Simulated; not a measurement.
# Cl4Be4Ca2, a composed functional: a self-consistent calculation at fixed positions

Program: an electronic-structure code (development build), plane waves with its own PAW datasets. The cell is a known structure type with other elements put in, then strained and with its atoms displaced. It was generated, and needn't be a real material.

## Input

Lengths are in Å, energies in eV and positions fractional. Keys for the starting density, mixing and convergence are left out.

```yaml
crystal:
  lattice:
    - [-3.242408, 3.218861, 3.980801]
    - [3.210246, -3.220454, 3.956089]
    - [3.244615, 3.222661, -3.982088]
  atoms:
    - { symbol: Cl, position: [0.323088, 0.830412, 0.157121] }
    - { symbol: Cl, position: [0.83822, 0.67439, 0.505858] }
    - { symbol: Cl, position: [0.67437, 0.173606, 0.836503] }
    - { symbol: Cl, position: [0.170866, 0.326266, 0.49496] }
    - { symbol: Be, position: [0.878079, 0.376037, 0.261277] }
    - { symbol: Be, position: [0.388271, 0.124912, 0.499497] }
    - { symbol: Be, position: [0.120691, 0.620161, 0.739767] }
    - { symbol: Be, position: [0.620903, 0.875149, 0.495215] }
    - { symbol: Ca, position: [0.252393, 0.265301, 0.005731] }
    - { symbol: Ca, position: [0.757008, 0.752366, 0.99914] }
kpoints:
  mp_grid: { grid: [4, 4, 4], shift: [0.0, 0.0, 0.0] }
magnetization:
  spin_polarized: false
scf:
  occupations: { method: fermi_dirac }
  lower_state_search: "off"
hamiltonian:
  pseudopotentials: { kind: paw }
  xc:
    exchange: { pbe: { weight: 1.0, kappa: 0.876, mu: 0.2426 } }
    correlation: pbe
basis:
  ecutwfc: 420
```

## Result

- Free energy: -8353.3725 eV per cell, -835.3373 eV per atom (its zero depends on the PAW datasets)
- Energy extrapolated to zero smearing: -8353.2417 eV per cell
- Valence electrons: 56
- k-points at the start of the run: 36
- Spin: not polarised

Electrons near each atom are the smooth valence density's integral over a sphere (radii in Å: Cl 1.28, Be 1.31, Ca 1.40). The spheres may overlap, only waves up to 11 Å⁻¹ are summed, and the values aren't ionic charges.

| Atom | Electrons |
|---|---|
| Cl 1 | 6.58 |
| Cl 2 | 6.59 |
| Cl 3 | 6.57 |
| Cl 4 | 6.57 |
| Be 5 | 3.03 |
| Be 6 | 3.15 |
| Be 7 | 3.10 |
| Be 8 | 3.00 |
| Ca 9 | 8.51 |
| Ca 10 | 8.51 |

Long-wave Fourier components of the smooth valence density, as its integral over the cell times exp(-iG·r), in electrons:

| h k l | d, Å | Re | Im |
|---|---|---|---|
| 1 0 -1 | 5.028 | 1.00 | -0.06 |
| 0 1 -1 | 5.003 | -0.25 | 0.26 |
| 1 0 0 | 5.001 | 0.69 | -0.12 |
| 0 1 0 | 4.988 | -0.53 | -0.04 |
| 0 0 1 | 4.561 | 7.36 | -0.15 |
| 1 -1 0 | 4.558 | 7.40 | 0.07 |
| 1 1 -1 | 3.968 | 8.33 | 0.44 |
| 1 -1 -1 | 3.227 | 4.01 | 0.59 |
| 1 -1 1 | 3.221 | 4.22 | 0.05 |
| 1 1 -2 | 3.003 | -15.8 | 0.69 |
| 2 0 -1 | 3.001 | -15.6 | 0.27 |
| 1 1 0 | 2.985 | -15.0 | 1.18 |
| 0 2 -1 | 2.985 | -15.1 | 1.35 |
| 1 0 -2 | 2.719 | 7.86 | -0.23 |

This state isn't known to be the ground state.
